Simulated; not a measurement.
# Rb4Mg2Pb2, a composed functional: a self-consistent calculation at fixed positions

Program: an electronic-structure code (development build), plane waves with its own PAW datasets. The cell is a known structure type with other elements put in, at an estimated volume. It was generated, and needn't be a real material.

## Input

Lengths are in Å, energies in eV and positions fractional. Keys for the starting density, mixing and convergence are left out.

```yaml
crystal:
  lattice:
    - [5.836823, 0.0, 0.0]
    - [-2.918411, 5.054837, 0.0]
    - [0.0, 0.0, 11.617676]
  atoms:
    - { symbol: Rb, position: [0.3333, 0.6667, 0.5808] }
    - { symbol: Rb, position: [0.6666, 0.3333, 0.0808] }
    - { symbol: Rb, position: [0.3333, 0.6667, 0.9192] }
    - { symbol: Rb, position: [0.6667, 0.3334, 0.4192] }
    - { symbol: Mg, position: [0.0, 0.0, 0.25] }
    - { symbol: Mg, position: [0.0, 0.0, 0.75] }
    - { symbol: Pb, position: [0.3333, 0.6667, 0.25] }
    - { symbol: Pb, position: [0.6666, 0.3333, 0.75] }
kpoints:
  mp_grid: { grid: [2, 2, 1], shift: [0, 0, 0] }
magnetization:
  spin_polarized: false
scf:
  occupations: { method: fermi_dirac, width: 0.0775 }
hamiltonian:
  pseudopotentials: { kind: paw }
  xc:
    exchange: pbe
    correlation: pbe
    exx: [{ coeff: 0.351, omega: 0.813 }, { coeff: 0.037 }]
basis:
  ecutwfc: 420
```

## Result

The hybrid ran on the mesh above. Its free energy and density were then corrected to a 4×4×2 mesh, by adding the change that a PBE run showed between the two meshes.

- Free energy: -40750.7383 eV per cell, -5093.8423 eV per atom (its zero depends on the PAW datasets)
- Valence electrons: 84
- k-points at the start of the run: 4
- Spin: not polarised

Electrons near each atom are the smooth valence density's integral over a sphere (radii in Å: Rb 1.40, Mg 1.40, Pb 1.40). The spheres may overlap, only waves up to 11 Å⁻¹ are summed, and the values aren't ionic charges.

| Atom | Electrons |
|---|---|
| Rb 1 | 7.46 |
| Rb 2 | 7.46 |
| Rb 3 | 7.46 |
| Rb 4 | 7.46 |
| Mg 5 | 8.69 |
| Mg 6 | 8.69 |
| Pb 7 | 12.02 |
| Pb 8 | 12.02 |

Long-wave Fourier components of the smooth valence density, as its integral over the cell times exp(-iG·r), in electrons:

| h k l | d, Å | Re | Im |
|---|---|---|---|
| 0 0 2 | 5.809 | -26.6 | 0.00 |
| 1 0 0 | 5.055 | -7.14 | -0.01 |
| 0 1 0 | 5.055 | -7.15 | 0.00 |
| 1 -1 0 | 5.055 | -7.15 | -0.01 |
| 1 0 1 | 4.635 | -8.07 | -0.01 |
| 1 0 -1 | 4.635 | 8.06 | 0.00 |
| 0 1 1 | 4.635 | 8.07 | 0.00 |
| 0 1 -1 | 4.635 | -8.06 | 0.00 |
| 1 -1 1 | 4.635 | 8.06 | 0.00 |
| 1 -1 -1 | 4.635 | -8.06 | 0.00 |
| 1 0 2 | 3.813 | -11.9 | 0.00 |
| 1 0 -2 | 3.813 | -11.9 | 0.00 |
| 0 1 2 | 3.813 | -11.9 | 0.00 |
| 0 1 -2 | 3.813 | -11.9 | 0.00 |

This state isn't known to be the ground state.
